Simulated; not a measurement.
# Cs2YCl6Na, PBE: a self-consistent calculation at fixed positions

Program: an electronic-structure code (development build), plane waves with its own PAW datasets. The cell is strained, with displaced atoms. It was generated, and needn't be a real material.

## Input

Lengths are in Å, energies in eV and positions fractional. Keys for the starting density, mixing and convergence are left out.

```yaml
crystal:
  lattice:
    - [-0.102618, 5.247056, 5.351844]
    - [5.712741, -0.111586, 5.360812]
    - [5.574988, 5.118271, 0.026167]
  atoms:
    - { symbol: Cs, position: [0.256509, 0.257169, 0.240055] }
    - { symbol: Cs, position: [0.720918, 0.795954, 0.722545] }
    - { symbol: "Y", position: [0.996775, 0.993234, 0.018119] }
    - { symbol: Cl, position: [0.783383, 0.209927, 0.240498] }
    - { symbol: Cl, position: [0.2329, 0.7503, 0.26653] }
    - { symbol: Cl, position: [0.236142, 0.759482, 0.783019] }
    - { symbol: Cl, position: [0.781701, 0.169604, 0.796837] }
    - { symbol: Cl, position: [0.237428, 0.231994, 0.776274] }
    - { symbol: Cl, position: [0.755559, 0.730319, 0.249528] }
    - { symbol: Na, position: [0.502378, 0.501375, 0.509716] }
kpoints:
  mp_grid: { grid: [3, 3, 3], shift: [0.5, 0.0, 0.5] }
magnetization:
  spin_polarized: false
scf:
  occupations: { method: fermi_dirac, width: 0.0116 }
  lower_state_search: "off"
hamiltonian:
  pseudopotentials: { kind: paw }
  xc: pbe
basis:
  ecutwfc: 420
```

## Result

- Free energy: -23174.3054 eV per cell, -2317.4305 eV per atom (its zero depends on the PAW datasets)
- Energy extrapolated to zero smearing: -23174.3054 eV per cell
- Valence electrons: 80
- k-points at the start of the run: 14
- Spin: not polarised

Electrons near each atom are the smooth valence density's integral over a sphere (radii in Å: Cs 1.40, Y 1.40, Cl 1.28, Na 1.40). The spheres may overlap, only waves up to 11 Å⁻¹ are summed, and the values aren't ionic charges.

| Atom | Electrons |
|---|---|
| Cs 1 | 6.67 |
| Cs 2 | 6.68 |
| Y 3 | 9.09 |
| Cl 4 | 6.27 |
| Cl 5 | 6.27 |
| Cl 6 | 6.24 |
| Cl 7 | 6.35 |
| Cl 8 | 6.26 |
| Cl 9 | 6.25 |
| Na 10 | 8.23 |

Long-wave Fourier components of the smooth valence density, as its integral over the cell times exp(-iG·r), in electrons:

| h k l | d, Å | Re | Im |
|---|---|---|---|
| 0 1 0 | 6.348 | 7.14 | 1.24 |
| 1 0 0 | 6.337 | 3.62 | -0.05 |
| 1 1 1 | 6.181 | 2.54 | 0.16 |
| 0 0 1 | 6.142 | 3.66 | -1.04 |
| 0 1 1 | 5.691 | 15.8 | 0.27 |
| 1 1 0 | 5.343 | 15.2 | 2.59 |
| 1 0 1 | 5.235 | 16.2 | -3.07 |
| 1 -1 0 | 3.940 | 14.7 | 5.05 |
| 1 2 1 | 3.908 | 13.3 | -1.96 |
| 1 0 -1 | 3.883 | 13.7 | 1.15 |
| 1 1 2 | 3.771 | 13.4 | 1.67 |
| 2 1 1 | 3.746 | 12.9 | -1.43 |
| 0 1 -1 | 3.733 | 14.0 | -5.06 |
| 0 2 1 | 3.432 | -3.54 | 1.11 |

This state isn't known to be the ground state.
